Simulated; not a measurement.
# N8Zn4Ge4, r2SCAN: a self-consistent calculation at fixed positions

Program: an electronic-structure code (development build), plane waves with its own PAW datasets. The cell is strained, with displaced atoms. It was generated, and needn't be a real material.

## Input

Lengths are in Å, energies in eV and positions fractional. Keys for the starting density, mixing and convergence are left out.

```yaml
crystal:
  lattice:
    - [5.592557, 0.034766, 0.006986]
    - [0.041058, 6.588291, 0.015407]
    - [0.006653, 0.012424, 5.30968]
  atoms:
    - { symbol: "N", position: [0.061868, 0.145719, 0.388804] }
    - { symbol: "N", position: [0.918721, 0.862393, 0.850553] }
    - { symbol: "N", position: [0.419893, 0.613044, 0.857496] }
    - { symbol: "N", position: [0.578742, 0.405402, 0.334401] }
    - { symbol: Zn, position: [0.080451, 0.642057, 0.984762] }
    - { symbol: Zn, position: [0.922955, 0.359647, 0.502407] }
    - { symbol: Zn, position: [0.428728, 0.120296, 0.503926] }
    - { symbol: Zn, position: [0.565494, 0.872419, 0.971296] }
    - { symbol: Ge, position: [0.081966, 0.101522, 0.998031] }
    - { symbol: Ge, position: [0.886944, 0.871785, 0.464392] }
    - { symbol: Ge, position: [0.408033, 0.628243, 0.51608] }
    - { symbol: Ge, position: [0.585887, 0.359067, 0.015856] }
    - { symbol: "N", position: [0.09014, 0.612047, 0.383443] }
    - { symbol: "N", position: [0.897954, 0.381072, 0.909132] }
    - { symbol: "N", position: [0.404598, 0.129347, 0.876986] }
    - { symbol: "N", position: [0.601787, 0.870137, 0.384188] }
kpoints:
  mp_grid: { grid: [3, 3, 4], shift: [0.5, 0.0, 0.0] }
magnetization:
  spin_polarized: false
scf:
  occupations: { method: gaussian, width: 0.0485 }
  lower_state_search: "off"
hamiltonian:
  pseudopotentials: { kind: paw }
  xc: r2scan
basis:
  ecutwfc: 500
```

## Result

- Free energy: -33593.0874 eV per cell, -2099.5680 eV per atom (its zero depends on the PAW datasets)
- Energy extrapolated to zero smearing: -33593.0874 eV per cell
- Valence electrons: 144
- k-points at the start of the run: 19
- Spin: not polarised

Electrons near each atom are the smooth valence density's integral over a sphere (radii in Å: N 1.02, Zn 1.40, Ge 1.40). The spheres may overlap, only waves up to 11 Å⁻¹ are summed, and the values aren't ionic charges.

| Atom | Electrons |
|---|---|
| N 1 | 4.96 |
| N 2 | 4.94 |
| N 3 | 5.01 |
| N 4 | 5.06 |
| Zn 5 | 11.98 |
| Zn 6 | 12.16 |
| Zn 7 | 11.60 |
| Zn 8 | 11.74 |
| Ge 9 | 13.26 |
| Ge 10 | 13.87 |
| Ge 11 | 13.68 |
| Ge 12 | 14.05 |
| N 13 | 4.87 |
| N 14 | 4.91 |
| N 15 | 4.97 |
| N 16 | 5.16 |

Long-wave Fourier components of the smooth valence density, as the integral over the cell of the density times exp(-iG·r), in electrons:

| h k l | d, Å | Re | Im |
|---|---|---|---|
| 0 1 0 | 6.588 | 1.66 | 1.47 |
| 1 0 0 | 5.592 | -1.10 | 1.92 |
| 0 0 1 | 5.310 | 0.16 | 0.72 |
| 1 1 0 | 4.290 | 4.45 | 1.15 |
| 1 -1 0 | 4.237 | 2.32 | 1.14 |
| 0 1 1 | 4.144 | -2.06 | -3.08 |
| 0 1 -1 | 4.125 | 3.72 | -4.51 |
| 1 0 1 | 3.855 | 3.69 | -4.01 |
| 1 0 -1 | 3.846 | -3.52 | 0.89 |
| 1 1 1 | 3.345 | 6.07 | -4.42 |
| 1 1 -1 | 3.329 | 2.57 | -0.44 |
| 1 -1 -1 | 3.314 | 1.10 | -7.83 |
| 1 -1 1 | 3.310 | -3.13 | -13.8 |
| 0 2 0 | 3.294 | -2.34 | 0.21 |

This state isn't known to be the ground state.
